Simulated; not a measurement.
# Si6N8, r2SCAN: a self-consistent calculation at fixed positions

Program: an electronic-structure code (development build), plane waves with its own PAW datasets. The cell is a known structure type with other elements put in, at an estimated volume. It was generated, and needn't be a real material.

## Input

Lengths are in Å, energies in eV and positions fractional. Keys for the starting density, mixing and convergence are left out.

```yaml
crystal:
  lattice:
    - [0.0, 3.995848, 3.995848]
    - [3.995848, 0.0, 3.995848]
    - [3.995848, 3.995848, 0.0]
  atoms:
    - { symbol: Si, position: [0.625, 0.625, 0.625] }
    - { symbol: Si, position: [0.125, 0.625, 0.625] }
    - { symbol: Si, position: [0.625, 0.625, 0.125] }
    - { symbol: Si, position: [0.625, 0.125, 0.625] }
    - { symbol: Si, position: [0.0, 0.0, 0.0] }
    - { symbol: Si, position: [0.25, 0.25, 0.25] }
    - { symbol: "N", position: [0.3832, 0.3832, 0.3832] }
    - { symbol: "N", position: [0.3996, 0.8668, 0.8668] }
    - { symbol: "N", position: [0.3832, 0.3832, 0.8504] }
    - { symbol: "N", position: [0.8668, 0.3996, 0.8668] }
    - { symbol: "N", position: [0.8504, 0.3832, 0.3832] }
    - { symbol: "N", position: [0.8668, 0.8668, 0.8668] }
    - { symbol: "N", position: [0.3832, 0.8504, 0.3832] }
    - { symbol: "N", position: [0.8668, 0.8668, 0.3996] }
kpoints:
  mp_grid: { grid: [4, 4, 4], shift: [0.0, 0.0, 0.0] }
magnetization:
  spin_polarized: false
scf:
  occupations: { method: methfessel_paxton, width: 0.2814 }
  lower_state_search: "off"
hamiltonian:
  pseudopotentials: { kind: paw }
  xc: r2scan
basis:
  ecutwfc: 500
```

## Result

- Free energy: -6927.5216 eV per cell, -494.8230 eV per atom (its zero depends on the PAW datasets)
- Energy extrapolated to zero smearing: -6927.5216 eV per cell
- Valence electrons: 64
- k-points at the start of the run: 8
- Spin: not polarised

Electrons near each atom are the smooth valence density's integral over a sphere (radii in Å: Si 1.40, N 1.02). The spheres may overlap, only waves up to 11 Å⁻¹ are summed, and the values aren't ionic charges.

| Atom | Electrons |
|---|---|
| Si 1 | 4.88 |
| Si 2 | 4.88 |
| Si 3 | 4.88 |
| Si 4 | 4.88 |
| Si 5 | 4.56 |
| Si 6 | 4.56 |
| N 7 | 5.22 |
| N 8 | 5.22 |
| N 9 | 5.22 |
| N 10 | 5.22 |
| N 11 | 5.22 |
| N 12 | 5.22 |
| N 13 | 5.22 |
| N 14 | 5.22 |

Long-wave Fourier components of the smooth valence density, as its integral over the cell times exp(-iG·r), in electrons:

| h k l | d, Å | Re | Im |
|---|---|---|---|
| 0 1 0 | 4.614 | -2.87 | 2.87 |
| 1 0 0 | 4.614 | -2.87 | 2.87 |
| 1 1 1 | 4.614 | -2.87 | -2.87 |
| 0 0 1 | 4.614 | -2.87 | 2.87 |
| 1 1 2 | 2.825 | 1.67 | 0.00 |
| 1 2 1 | 2.825 | 1.67 | 0.00 |
| 1 -1 0 | 2.825 | 1.67 | 0.00 |
| 2 1 1 | 2.825 | 1.67 | 0.00 |
| 0 1 -1 | 2.825 | 1.67 | 0.00 |
| 1 0 -1 | 2.825 | 1.67 | 0.00 |
| 0 1 2 | 2.410 | 0.62 | 0.62 |
| 0 2 1 | 2.410 | 0.62 | 0.62 |
| 1 0 2 | 2.410 | 0.62 | 0.62 |
| 1 1 -1 | 2.410 | 0.62 | -0.62 |

This state isn't known to be the ground state.
